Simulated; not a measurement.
# LiAu2, PBEsol: a self-consistent calculation at fixed positions

Program: an electronic-structure code (development build), plane waves with its own PAW datasets. The cell is a known structure type with other elements put in, at an estimated volume. It was generated, and needn't be a real material.

## Input

Lengths are in Å, energies in eV and positions fractional. Keys for the starting density, mixing and convergence are left out.

```yaml
crystal:
  lattice:
    - [0.0, 0.0, 3.970023]
    - [2.786622, 0.0, 0.0]
    - [1.393311, 4.17689, -1.985012]
  atoms:
    - { symbol: Li, position: [0.0, 0.0, 0.0] }
    - { symbol: Au, position: [0.353, 0.647, 0.706] }
    - { symbol: Au, position: [0.647, 0.353, 0.294] }
kpoints:
  mp_grid: { grid: [5, 7, 4], shift: [0.0, 0.0, 0.0] }
magnetization:
  spin_polarized: false
scf:
  occupations: { method: gaussian, width: 0.0275 }
  lower_state_search: "off"
hamiltonian:
  pseudopotentials: { kind: paw }
  xc: pbesol
basis:
  ecutwfc: 420
```

## Result

- Free energy: -26217.9793 eV per cell, -8739.3264 eV per atom (its zero depends on the PAW datasets)
- Energy extrapolated to zero smearing: -26217.9792 eV per cell
- Valence electrons: 41
- k-points at the start of the run: 71
- Spin: not polarised

Electrons near each atom are the smooth valence density's integral over a sphere (radii in Å: Li 1.40, Au 1.40). The spheres may overlap, only waves up to 11 Å⁻¹ are summed, and the values aren't ionic charges.

| Atom | Electrons |
|---|---|
| Li 1 | 3.03 |
| Au 2 | 17.99 |
| Au 3 | 17.99 |

Long-wave Fourier components of the smooth valence density, as its integral over the cell times exp(-iG·r), in electrons:

| h k l | d, Å | Re | Im |
|---|---|---|---|
| 0 0 1 | 4.177 | -5.74 | 0.00 |
| 1 0 0 | 3.586 | -14.1 | 0.00 |
| 1 0 -1 | 3.586 | -14.1 | 0.00 |
| 0 1 0 | 2.643 | -10.7 | 0.00 |
| 0 1 1 | 2.643 | -10.7 | 0.00 |
| 1 -1 -1 | 2.281 | 18.8 | 0.00 |
| 1 1 0 | 2.281 | 18.8 | 0.00 |
| 1 0 1 | 2.280 | 17.6 | 0.00 |
| 1 0 -2 | 2.280 | 17.6 | 0.00 |
| 0 0 2 | 2.088 | -11.4 | 0.00 |
| 1 -1 0 | 2.002 | -2.33 | 0.00 |
| 1 -1 -2 | 2.002 | -2.32 | 0.00 |
| 1 1 1 | 2.002 | -2.33 | 0.00 |
| 1 1 -1 | 2.002 | -2.32 | 0.00 |

This state isn't known to be the ground state.
